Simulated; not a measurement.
# EuS2Rb, a composed functional: a self-consistent calculation at fixed positions

Program: an electronic-structure code (development build), plane waves with its own PAW datasets. The cell is strained, with displaced atoms. It was generated, and needn't be a real material.

## Input

Lengths are in Å, energies in eV and positions fractional. Keys for the starting density, mixing and convergence are left out.

```yaml
crystal:
  lattice:
    - [2.11907, 3.661158, -0.005814]
    - [-2.098485, 3.649273, 0.012345]
    - [-2.138928, 1.219432, 7.76408]
  atoms:
    - { symbol: Eu, position: [0.495953, 0.972583, 0.51053], spin: 7.0 }
    - { symbol: S, position: [0.245895, 0.47635, 0.721268] }
    - { symbol: S, position: [0.756264, 0.492582, 0.291812] }
    - { symbol: Rb, position: [0.002396, 0.060924, 0.96138] }
kpoints:
  mp_grid: { grid: [3, 3, 1], shift: [0, 0, 0] }
magnetization:
  spin_polarized: true
scf:
  occupations: { method: fermi_dirac, width: 0.0643 }
hamiltonian:
  pseudopotentials: { kind: paw }
  xc: { exchange: pbesol, correlation: pbesol, exx: { coeff: 0.062 } }
basis:
  ecutwfc: 420
```

## Result

The hybrid ran on the mesh above. Its free energy and density were then corrected to a 5×5×3 mesh, by adding the change that a PBEsol run showed between the two meshes.

- Free energy: -13671.1884 eV per cell, -3417.7971 eV per atom (its zero depends on the PAW datasets)
- Valence electrons: 38
- k-points at the start of the run: 5
- Spin: collinear
- Total spin moment of the cell: about 6.0 μB

Electrons near each atom are the smooth valence density's integral over a sphere (radii in Å: Eu 1.40, S 1.32, Rb 1.40). The spheres may overlap, only waves up to 11 Å⁻¹ are summed, and the values aren't ionic charges. The spin moments are the program's own, from other spheres that don't overlap.

| Atom | Electrons | Spin moment, μB |
|---|---|---|
| Eu 1 | 14.63 | 6.41 |
| S 2 | 5.32 | -0.16 |
| S 3 | 5.20 | -0.29 |
| Rb 4 | 7.51 | 0.00 |

Long-wave Fourier components of the smooth valence density, as its integral over the cell times exp(-iG·r), in electrons:

| h k l | d, Å | Re | Im |
|---|---|---|---|
| 0 0 1 | 7.754 | -10.0 | 2.95 |
| 0 0 2 | 3.877 | 9.48 | 1.55 |
| 1 0 0 | 3.614 | -5.70 | -0.41 |
| 1 1 0 | 3.610 | -6.72 | -4.17 |
| 0 1 1 | 3.605 | -4.00 | -1.83 |
| 1 0 -1 | 3.500 | 9.02 | -0.49 |
| 1 1 1 | 3.489 | 9.26 | 0.34 |
| 0 1 0 | 3.469 | 8.60 | -0.64 |
| 0 1 2 | 3.100 | 19.2 | 0.91 |
| 1 1 -1 | 3.092 | 18.6 | 0.76 |
| 1 0 1 | 3.090 | 19.5 | 0.30 |
| 1 0 -2 | 2.887 | -3.73 | -3.17 |
| 1 1 2 | 2.877 | -2.85 | -0.29 |
| 0 1 -1 | 2.857 | -4.95 | -4.31 |

This state isn't known to be the ground state.
